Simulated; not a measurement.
# AlAsO4Pt, r2SCAN with spin-orbit coupling: a self-consistent calculation at fixed positions

Program: an electronic-structure code (development build), plane waves with its own PAW datasets. The cell is a crystal's, with a point defect. It was generated, and needn't be a real material.

## Input

Lengths are in Å, energies in eV and positions fractional. Keys for the starting density, mixing and convergence are left out.

```yaml
crystal:
  lattice:
    - [-2.659187, 2.670335, 3.617454]
    - [2.677897, -2.659353, 3.623157]
    - [2.657346, 2.657511, -3.60935]
  atoms:
    - { symbol: Al, position: [0.028312, 0.013674, 0.050025] }
    - { symbol: As, position: [0.240724, 0.745392, 0.509651] }
    - { symbol: O, position: [0.417854, 0.365006, 0.551897] }
    - { symbol: O, position: [0.645859, 0.144131, 0.01971] }
    - { symbol: O, position: [0.850291, 0.854004, 0.508083] }
    - { symbol: O, position: [0.157199, 0.627544, 0.990708] }
    - { symbol: Pt, position: [0.709399, 0.648749, 0.034569] }
kpoints:
  mp_grid: { grid: [4, 4, 5], shift: [0.5, 0.5, 0.5] }
magnetization:
  noncollinear: true
  spin_orbit: true
scf:
  occupations: { method: fermi_dirac }
hamiltonian:
  pseudopotentials: { kind: paw_fr }
  xc: r2scan
basis:
  ecutwfc: 500
```

## Result

- Free energy: -20180.1817 eV per cell, -2882.8831 eV per atom (its zero depends on the PAW datasets)
- Energy extrapolated to zero smearing: -20180.1290 eV per cell
- Valence electrons: 60
- k-points at the start of the run: 40
- Spin: spinor wavefunctions, with every site's spin moment under 0.01 μB

Electrons near each atom are the smooth valence density's integral over a sphere (radii in Å: Al 1.40, As 1.40, O 0.95, Pt 1.40). The spheres may overlap, only waves up to 11 Å⁻¹ are summed, and the values aren't ionic charges.

| Atom | Electrons |
|---|---|
| Al 1 | 2.10 |
| As 2 | 13.75 |
| O 3 | 5.70 |
| O 4 | 5.47 |
| O 5 | 5.70 |
| O 6 | 5.47 |
| Pt 7 | 17.47 |

Long-wave Fourier components of the smooth valence density, as its integral over the cell times exp(-iG·r), in electrons:

| h k l | d, Å | Re | Im |
|---|---|---|---|
| 0 1 0 | 4.306 | -8.09 | 22.6 |
| 1 0 0 | 4.298 | -3.38 | 2.87 |
| 0 1 -1 | 4.285 | -8.85 | -1.54 |
| 1 0 -1 | 4.285 | -6.97 | 22.7 |
| 1 -1 0 | 3.771 | 1.15 | -5.70 |
| 0 0 1 | 3.769 | 2.25 | -0.85 |
| 1 1 -1 | 3.620 | -11.6 | -12.4 |
| 1 -1 -1 | 2.668 | 2.71 | -0.50 |
| 1 -1 1 | 2.664 | 1.62 | -2.08 |
| 1 1 0 | 2.618 | 4.72 | 9.40 |
| 0 2 -1 | 2.614 | 10.4 | -23.4 |
| 2 0 -1 | 2.610 | 0.18 | -19.6 |
| 1 1 -2 | 2.603 | 4.61 | 8.06 |
| 0 1 1 | 2.269 | -3.22 | -2.07 |

This state isn't known to be the ground state.
